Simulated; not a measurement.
# Gd3Au3In3, PBE +U: a self-consistent calculation at fixed positions

Program: an electronic-structure code (development build), plane waves with its own PAW datasets. The cell matches entry 1522703 of the Crystallography Open Database, at 1.019 times its volume per atom.

## Input

Lengths are in Å, energies in eV and positions fractional. Keys for the starting density, mixing and convergence are left out.

```yaml
crystal:
  lattice:
    - [7.74536591, 0.0, 0.0]
    - [-3.87268295, 6.70768006, 0.0]
    - [0.0, 0.0, 4.00247669]
  atoms:
    - { symbol: Gd, position: [0.59365, 0.0, 0.0], spin: 7.0 }
    - { symbol: Gd, position: [0.40635, 0.40635, 0.0], spin: 7.0 }
    - { symbol: Gd, position: [0.0, 0.59365, 0.0], spin: -7.0 }
    - { symbol: Au, position: [0.0, 0.0, 0.0], spin: 0.0 }
    - { symbol: In, position: [0.2589, 0.0, 0.5], spin: 0.0 }
    - { symbol: In, position: [0.7411, 0.7411, 0.5], spin: 0.0 }
    - { symbol: In, position: [0.0, 0.2589, 0.5], spin: 0.0 }
    - { symbol: Au, position: [0.3333, 0.6667, 0.5], spin: 0.0 }
    - { symbol: Au, position: [0.6667, 0.3333, 0.5], spin: 0.0 }
kpoints:
  mp_grid: { grid: [3, 3, 5], shift: [0.0, 0.0, 0.5] }
magnetization:
  spin_polarized: true
scf:
  occupations: { method: methfessel_paxton, width: 0.027 }
  lower_state_search: "off"
hamiltonian:
  pseudopotentials: { kind: paw }
  xc: pbe
  hubbard:
    projectors: all-electron-ortho-atomic
    sites: [{ species: Gd, l: f, u_eff: 2.59 }]
basis:
  ecutwfc: 420
```

## Result

- Free energy: -84244.4581 eV per cell, -9360.4953 eV per atom (its zero depends on the PAW datasets)
- Energy extrapolated to zero smearing: -84244.4582 eV per cell
- Valence electrons: 150
- k-points at the start of the run: 15
- Spin: collinear
- Total spin moment of the cell: about 7.0 μB

Electrons near each atom are the smooth valence density's integral over a sphere (radii in Å: Gd 1.40, Au 1.40, In 1.40). The spheres may overlap, only waves up to 11 Å⁻¹ are summed, and the values aren't ionic charges. The spin moments are the program's own, from other spheres that don't overlap.

| Atom | Electrons | Spin moment, μB |
|---|---|---|
| Gd 1 | 15.66 | 7.06 |
| Gd 2 | 15.66 | 7.06 |
| Gd 3 | 15.67 | -7.09 |
| Au 4 | 17.97 | -0.01 |
| In 5 | 11.56 | 0.00 |
| In 6 | 11.55 | 0.00 |
| In 7 | 11.55 | -0.01 |
| Au 8 | 17.94 | -0.01 |
| Au 9 | 17.94 | -0.01 |

Long-wave Fourier components of the smooth valence density, as its integral over the cell times exp(-iG·r), in electrons:

| h k l | d, Å | Re | Im |
|---|---|---|---|
| 1 0 0 | 6.708 | -0.27 | 0.00 |
| 1 -1 0 | 6.708 | -0.29 | 0.00 |
| 0 1 0 | 6.708 | -0.28 | 0.00 |
| 0 0 1 | 4.003 | -4.12 | 0.00 |
| 2 -1 0 | 3.873 | 16.2 | -6.10 |
| 1 1 0 | 3.873 | 16.2 | 6.10 |
| 1 -2 0 | 3.873 | 16.2 | 6.10 |
| 1 0 1 | 3.437 | 11.0 | 0.00 |
| 1 0 -1 | 3.437 | 11.0 | 0.00 |
| 1 -1 1 | 3.437 | 11.0 | 0.00 |
| 1 -1 -1 | 3.437 | 11.0 | 0.00 |
| 0 1 1 | 3.437 | 11.0 | 0.00 |
| 0 1 -1 | 3.437 | 11.0 | 0.00 |
| 2 0 0 | 3.354 | 11.7 | 0.00 |

This state isn't known to be the ground state.
